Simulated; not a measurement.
# NbZnF6, PBE: a self-consistent calculation at fixed positions

Program: an electronic-structure code (development build), plane waves with its own PAW datasets. The cell is a known structure type with other elements put in, at an estimated volume. It was generated, and needn't be a real material.

## Input

Lengths are in Å, energies in eV and positions fractional. Keys for the starting density, mixing and convergence are left out.

```yaml
crystal:
  lattice:
    - [0.0, 5.62487, 0.0]
    - [5.62487, 0.0, 0.0]
    - [2.812435, 2.812435, -4.291093]
  atoms:
    - { symbol: Nb, position: [0.0, 0.0, 0.0] }
    - { symbol: Zn, position: [0.5, 0.5, 0.0] }
    - { symbol: F, position: [0.244, 0.244, 0.0] }
    - { symbol: F, position: [0.244, 0.756, 0.0] }
    - { symbol: F, position: [0.756, 0.756, 0.0] }
    - { symbol: F, position: [0.756, 0.244, 0.0] }
    - { symbol: F, position: [0.216, 0.216, 0.568] }
    - { symbol: F, position: [0.784, 0.784, 0.432] }
kpoints:
  mp_grid: { grid: [4, 4, 4], shift: [0.0, 0.0, 0.0] }
magnetization:
  spin_polarized: false
scf:
  occupations: { method: fermi_dirac, width: 0.0548 }
  lower_state_search: "off"
hamiltonian:
  pseudopotentials: { kind: paw }
  xc: pbe
basis:
  ecutwfc: 420
```

## Result

- Free energy: -12725.6552 eV per cell, -1590.7069 eV per atom (its zero depends on the PAW datasets)
- Energy extrapolated to zero smearing: -12725.6044 eV per cell
- Valence electrons: 67
- k-points at the start of the run: 13
- Spin: not polarised

Electrons near each atom are the smooth valence density's integral over a sphere (radii in Å: Nb 1.40, Zn 1.40, F 0.96). The spheres may overlap, only waves up to 11 Å⁻¹ are summed, and the values aren't ionic charges.

| Atom | Electrons |
|---|---|
| Nb 1 | 12.48 |
| Zn 2 | 11.13 |
| F 3 | 6.76 |
| F 4 | 6.76 |
| F 5 | 6.76 |
| F 6 | 6.76 |
| F 7 | 6.77 |
| F 8 | 6.77 |

Long-wave Fourier components of the smooth valence density, as the integral over the cell of the density times exp(-iG·r), in electrons:

| h k l | d, Å | Re | Im |
|---|---|---|---|
| 0 1 0 | 4.705 | 3.11 | 0.00 |
| 0 1 1 | 4.705 | 3.11 | 0.00 |
| 1 0 0 | 4.705 | 3.11 | 0.00 |
| 1 0 1 | 4.705 | 3.11 | 0.00 |
| 0 0 1 | 4.291 | 32.1 | 0.00 |
| 1 1 1 | 3.977 | 30.0 | 0.00 |
| 1 -1 0 | 3.977 | 30.0 | 0.00 |
| 1 1 0 | 2.917 | 4.90 | 0.00 |
| 1 1 2 | 2.917 | 4.90 | 0.00 |
| 1 -1 1 | 2.917 | 4.90 | 0.00 |
| 1 -1 -1 | 2.917 | 4.90 | 0.00 |
| 0 2 1 | 2.812 | 3.73 | 0.00 |
| 2 0 1 | 2.812 | 3.73 | 0.00 |
| 0 1 2 | 2.550 | -7.29 | 0.00 |

This state isn't known to be the ground state.
